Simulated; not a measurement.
# Mn2S2P, PBEsol: a self-consistent calculation at fixed positions

Program: an electronic-structure code (development build), plane waves with its own PAW datasets. The cell is a known structure type with other elements put in, at an estimated volume. It was generated, and needn't be a real material.

## Input

Lengths are in Å, energies in eV and positions fractional. Keys for the starting density, mixing and convergence are left out.

```yaml
crystal:
  lattice:
    - [3.36630078, 0.0, 0.0]
    - [-1.6831509, 2.91530492, 0.0]
    - [0.0, 0.0, 8.80139903]
  atoms:
    - { symbol: Mn, position: [0.3333, 0.6667, 0.141] }
    - { symbol: Mn, position: [0.6667, 0.3333, 0.859] }
    - { symbol: S, position: [0.3333, 0.6667, 0.667] }
    - { symbol: S, position: [0.6667, 0.3333, 0.333] }
    - { symbol: P, position: [0.0, 0.0, 0.0] }
kpoints:
  mp_grid: { grid: [6, 6, 2], shift: [0.0, 0.0, 0.5] }
magnetization:
  spin_polarized: false
scf:
  occupations: { method: fermi_dirac }
  lower_state_search: "off"
hamiltonian:
  pseudopotentials: { kind: paw }
  xc: pbesol
basis:
  ecutwfc: 420
```

## Result

- Free energy: -10246.9415 eV per cell, -2049.3883 eV per atom (its zero depends on the PAW datasets)
- Energy extrapolated to zero smearing: -10246.7874 eV per cell
- Valence electrons: 47
- k-points at the start of the run: 21
- Spin: not polarised

Electrons near each atom are the smooth valence density's integral over a sphere (radii in Å: Mn 1.40, S 1.32, P 1.39). The spheres may overlap, only waves up to 11 Å⁻¹ are summed, and the values aren't ionic charges.

| Atom | Electrons |
|---|---|
| Mn 1 | 14.66 |
| Mn 2 | 14.66 |
| S 3 | 5.00 |
| S 4 | 5.00 |
| P 5 | 5.09 |

Long-wave Fourier components of the smooth valence density, as its integral over the cell times exp(-iG·r), in electrons:

| h k l | d, Å | Re | Im |
|---|---|---|---|
| 0 0 1 | 8.801 | 17.0 | 0.00 |
| 0 0 2 | 4.401 | -5.91 | 0.00 |
| 0 0 3 | 2.934 | -11.6 | 0.00 |
| 1 0 0 | 2.915 | -10.9 | 0.00 |
| 0 1 0 | 2.915 | -10.9 | 0.00 |
| 1 -1 0 | 2.915 | -11.0 | 0.00 |
| 1 0 1 | 2.767 | -13.6 | 0.00 |
| 1 0 -1 | 2.767 | 6.21 | 0.00 |
| 0 1 1 | 2.767 | 6.21 | 0.00 |
| 0 1 -1 | 2.767 | -13.6 | 0.00 |
| 1 -1 1 | 2.767 | 6.20 | 0.00 |
| 1 -1 -1 | 2.767 | -13.6 | 0.00 |
| 1 0 2 | 2.430 | -14.0 | 0.00 |
| 1 0 -2 | 2.430 | 21.0 | 0.00 |

This state isn't known to be the ground state.
